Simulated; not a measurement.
# LuO, PBE: a self-consistent calculation at fixed positions

Program: an electronic-structure code (development build), plane waves with its own PAW datasets. The cell is a known structure type with other elements put in, at an estimated volume. It was generated, and needn't be a real material.

## Input

Lengths are in Å, energies in eV and positions fractional. Keys for the starting density, mixing and convergence are left out.

```yaml
crystal:
  lattice:
    - [0.0, 2.448086, 2.448086]
    - [2.448086, 0.0, 2.448086]
    - [2.448086, 2.448086, 0.0]
  atoms:
    - { symbol: Lu, position: [0.0, 0.0, 0.0] }
    - { symbol: O, position: [0.5, 0.5, 0.5] }
kpoints:
  mp_grid: { grid: [6, 6, 6], shift: [0.0, 0.0, 0.0] }
magnetization:
  spin_polarized: false
scf:
  occupations: { method: fermi_dirac, width: 0.0363 }
  lower_state_search: "off"
hamiltonian:
  pseudopotentials: { kind: paw }
  xc: pbe
basis:
  ecutwfc: 420
```

## Result

- Free energy: -15302.4992 eV per cell, -7651.2496 eV per atom (its zero depends on the PAW datasets)
- Energy extrapolated to zero smearing: -15302.4966 eV per cell
- Valence electrons: 31
- k-points at the start of the run: 16
- Spin: not polarised

Electrons near each atom are the smooth valence density's integral over a sphere (radii in Å: Lu 1.40, O 0.95). The spheres may overlap, only waves up to 11 Å⁻¹ are summed, and the values aren't ionic charges.

| Atom | Electrons |
|---|---|
| Lu 1 | 22.95 |
| O 2 | 5.62 |

Long-wave Fourier components of the smooth valence density, as the integral over the cell of the density times exp(-iG·r), in electrons:

| h k l | d, Å | Re | Im |
|---|---|---|---|
| 0 0 1 | 2.827 | 12.3 | 0.00 |
| 0 1 0 | 2.827 | 12.3 | 0.00 |
| 1 0 0 | 2.827 | 12.3 | 0.00 |
| 1 1 1 | 2.827 | 12.3 | 0.00 |
| 0 1 1 | 2.448 | 18.8 | 0.00 |
| 1 0 1 | 2.448 | 18.8 | 0.00 |
| 1 1 0 | 2.448 | 18.8 | 0.00 |
| 1 2 1 | 1.731 | 13.0 | 0.00 |
| 2 1 1 | 1.731 | 13.0 | 0.00 |
| 0 1 -1 | 1.731 | 13.0 | 0.00 |
| 1 0 -1 | 1.731 | 13.0 | 0.00 |
| 1 1 2 | 1.731 | 13.0 | 0.00 |
| 1 -1 0 | 1.731 | 13.0 | 0.00 |
| 1 1 -1 | 1.476 | 6.63 | 0.00 |

This state isn't known to be the ground state.
